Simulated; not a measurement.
# Cr2O2S4Nd2, a composed functional: a self-consistent calculation at fixed positions

Program: an electronic-structure code (development build), plane waves with its own PAW datasets. The cell matches entry 1530999 of the Crystallography Open Database, at 1.004 times its volume per atom.

## Input

Lengths are in Å, energies in eV and positions fractional. Keys for the starting density, mixing and convergence are left out.

```yaml
crystal:
  lattice:
    - [0.0, 0.0, 3.674831]
    - [0.027576, -7.900336, 0.0]
    - [5.722523, 0.0, 1.837416]
  atoms:
    - { symbol: Cr, position: [0.5, 0.5, 0.0] }
    - { symbol: Cr, position: [0.0, 0.0, 0.0] }
    - { symbol: O, position: [0.834, 0.939, 0.332] }
    - { symbol: O, position: [0.166, 0.061, 0.668] }
    - { symbol: S, position: [0.5444, 0.8014, 0.9112] }
    - { symbol: S, position: [0.4556, 0.1986, 0.0888] }
    - { symbol: Nd, position: [0.26579, 0.79306, 0.46842] }
    - { symbol: Nd, position: [0.73421, 0.20694, 0.53158] }
    - { symbol: S, position: [0.8634, 0.5303, 0.2732] }
    - { symbol: S, position: [0.1366, 0.4697, 0.7268] }
kpoints:
  mp_grid: { grid: [5, 3, 3], shift: [0.0, 0.0, 0.5] }
magnetization:
  spin_polarized: false
scf:
  occupations: { method: fermi_dirac }
  lower_state_search: standard
hamiltonian:
  pseudopotentials: { kind: paw }
  xc: { exchange: r2scan, correlation: pbesol }
basis:
  ecutwfc: 500
```

## Result

- Free energy: -26266.4927 eV per cell, -2626.6493 eV per atom (its zero depends on the PAW datasets)
- Energy extrapolated to zero smearing: -26265.9946 eV per cell
- Valence electrons: 92
- k-points at the start of the run: 23
- Spin: not polarised

Electrons near each atom are the smooth valence density's integral over a sphere (radii in Å: Cr 1.40, O 0.95, S 1.32, Nd 1.40). The spheres may overlap, only waves up to 11 Å⁻¹ are summed, and the values aren't ionic charges.

| Atom | Electrons |
|---|---|
| Cr 1 | 13.35 |
| Cr 2 | 13.59 |
| O 3 | 5.77 |
| O 4 | 5.77 |
| S 5 | 5.46 |
| S 6 | 5.46 |
| Nd 7 | 11.50 |
| Nd 8 | 11.50 |
| S 9 | 5.45 |
| S 10 | 5.45 |

Long-wave Fourier components of the smooth valence density, as its integral over the cell times exp(-iG·r), in electrons:

| h k l | d, Å | Re | Im |
|---|---|---|---|
| 0 1 0 | 7.900 | 10.1 | 0.00 |
| 0 0 1 | 5.723 | 4.45 | 0.00 |
| 0 1 1 | 4.642 | -1.97 | 0.00 |
| 0 1 -1 | 4.627 | -10.9 | 0.00 |
| 0 2 0 | 3.950 | 15.2 | 0.00 |
| 1 0 0 | 3.499 | 1.40 | 0.00 |
| 1 0 1 | 3.499 | 1.40 | 0.00 |
| 0 2 1 | 3.256 | 26.2 | 0.00 |
| 0 2 -1 | 3.246 | 20.3 | 0.00 |
| 1 1 1 | 3.200 | 9.72 | 0.00 |
| 1 -1 0 | 3.200 | 9.72 | 0.00 |
| 1 1 0 | 3.198 | 25.8 | 0.00 |
| 1 -1 1 | 3.198 | 25.8 | 0.00 |
| 0 0 2 | 2.861 | 22.4 | 0.00 |

This state isn't known to be the ground state.
